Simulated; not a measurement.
# Bi2Mg2Ba, a composed functional: a self-consistent calculation at fixed positions

Program: an electronic-structure code (development build), plane waves with its own PAW datasets. The cell is disordered. It was generated, and needn't be a real material.

## Input

Lengths are in Å, energies in eV and positions fractional. Keys for the starting density, mixing and convergence are left out.

```yaml
crystal:
  lattice:
    - [4.591107, 4.135647, -2.0092]
    - [-1.921771, 5.007856, -0.782793]
    - [-0.805673, 0.298286, 6.098209]
  atoms:
    - { symbol: Bi, position: [0.175305, 0.660412, 0.809922] }
    - { symbol: Bi, position: [0.055932, 0.295805, 0.428928] }
    - { symbol: Mg, position: [0.548431, 0.607642, 0.555847] }
    - { symbol: Mg, position: [0.882954, 0.176246, 0.926987] }
    - { symbol: Ba, position: [0.532104, 0.070966, 0.195347] }
kpoints:
  mp_grid: { grid: [3, 4, 3], shift: [0.5, 0.0, 0.5] }
magnetization:
  spin_polarized: false
scf:
  occupations: { method: gaussian, width: 0.1879 }
  lower_state_search: "off"
hamiltonian:
  pseudopotentials: { kind: paw }
  xc: { exchange: r2scan, correlation: pbe }
basis:
  ecutwfc: 500
```

## Result

- Free energy: -34635.0685 eV per cell, -6927.0137 eV per atom (its zero depends on the PAW datasets)
- Energy extrapolated to zero smearing: -34635.0424 eV per cell
- Valence electrons: 60
- k-points at the start of the run: 19
- Spin: not polarised

Electrons near each atom are the smooth valence density's integral over a sphere (radii in Å: Bi 1.40, Mg 1.40, Ba 1.40). The spheres may overlap, only waves up to 11 Å⁻¹ are summed, and the values aren't ionic charges.

| Atom | Electrons |
|---|---|
| Bi 1 | 12.84 |
| Bi 2 | 12.81 |
| Mg 3 | 8.72 |
| Mg 4 | 8.80 |
| Ba 5 | 7.36 |

Long-wave Fourier components of the smooth valence density, as the integral over the cell of the density times exp(-iG·r), in electrons:

| h k l | d, Å | Re | Im |
|---|---|---|---|
| 0 0 1 | 5.696 | -4.60 | 6.45 |
| 1 0 0 | 5.561 | 8.46 | -5.30 |
| 1 0 -1 | 5.041 | -2.54 | -3.14 |
| 0 1 0 | 4.982 | -6.70 | -6.37 |
| 1 1 0 | 4.746 | 6.72 | -5.66 |
| 1 1 -1 | 4.128 | 14.1 | -0.93 |
| 0 1 1 | 3.958 | -1.88 | -8.27 |
| 0 1 -1 | 3.572 | 22.0 | 7.66 |
| 1 0 1 | 3.391 | 7.96 | 6.36 |
| 1 1 1 | 3.301 | 3.05 | 27.1 |
| 1 -1 -1 | 3.153 | -10.8 | -0.67 |
| 1 -1 0 | 3.149 | -6.53 | 17.5 |
| 2 1 -1 | 3.106 | 25.2 | -11.8 |
| 1 0 -2 | 3.043 | -2.31 | -11.6 |

This state isn't known to be the ground state.
